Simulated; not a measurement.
# AuCa2Sb2, PBE0: a self-consistent calculation at fixed positions

Program: an electronic-structure code (development build), plane waves with its own PAW datasets. The cell is a crystal's, with a point defect. It was generated, and needn't be a real material.

## Input

Lengths are in Å, energies in eV and positions fractional. Keys for the starting density, mixing and convergence are left out.

```yaml
crystal:
  lattice:
    - [2.304693, 4.008142, 0.021597]
    - [-2.222856, 3.960893, -0.004901]
    - [0.044809, 0.016301, 7.628016]
  atoms:
    - { symbol: Au, position: [0.347256, 0.344815, 0.262775] }
    - { symbol: Ca, position: [0.983251, 0.978902, 0.010285] }
    - { symbol: Ca, position: [0.989779, 0.997868, 0.528216] }
    - { symbol: Sb, position: [0.272021, 0.390018, 0.727389] }
    - { symbol: Sb, position: [0.609899, 0.747413, 0.24748] }
kpoints:
  mp_grid: { grid: [3, 3, 1], shift: [0, 0, 0] }
magnetization:
  spin_polarized: false
scf:
  occupations: { method: fermi_dirac, width: 0.1422 }
hamiltonian:
  pseudopotentials: { kind: paw }
  xc: pbe0
basis:
  ecutwfc: 420
```

## Result

The hybrid ran on the mesh above. Its free energy and density were then corrected to a 5×5×3 mesh, by adding the change that a PBE run showed between the two meshes.

- Free energy: -29763.8546 eV per cell, -5952.7709 eV per atom (its zero depends on the PAW datasets)
- Valence electrons: 69
- k-points at the start of the run: 5
- Spin: not polarised

Electrons near each atom are the smooth valence density's integral over a sphere (radii in Å: Au 1.40, Ca 1.40, Sb 1.40). The spheres may overlap, only waves up to 11 Å⁻¹ are summed, and the values aren't ionic charges.

| Atom | Electrons |
|---|---|
| Au 1 | 18.11 |
| Ca 2 | 8.40 |
| Ca 3 | 8.47 |
| Sb 4 | 13.16 |
| Sb 5 | 13.46 |

Long-wave Fourier components of the smooth valence density, as its integral over the cell times exp(-iG·r), in electrons:

| h k l | d, Å | Re | Im |
|---|---|---|---|
| 0 0 1 | 7.628 | -3.02 | -16.5 |
| 1 1 0 | 3.984 | -4.26 | 16.3 |
| 1 0 0 | 3.971 | -4.56 | -14.4 |
| 0 1 0 | 3.901 | -3.07 | -6.77 |
| 0 0 2 | 3.814 | -21.7 | -4.30 |
| 1 0 1 | 3.540 | 6.17 | 17.4 |
| 1 1 1 | 3.537 | -2.99 | 5.17 |
| 1 1 -1 | 3.525 | 4.82 | -7.82 |
| 1 0 -1 | 3.505 | -4.69 | -12.0 |
| 0 1 -1 | 3.485 | -3.71 | 2.12 |
| 0 1 1 | 3.462 | 7.05 | 3.28 |
| 1 0 2 | 2.768 | 23.1 | 9.24 |
| 1 1 2 | 2.760 | 23.4 | -10.3 |
| 1 1 -2 | 2.749 | 22.4 | -6.94 |

This state isn't known to be the ground state.
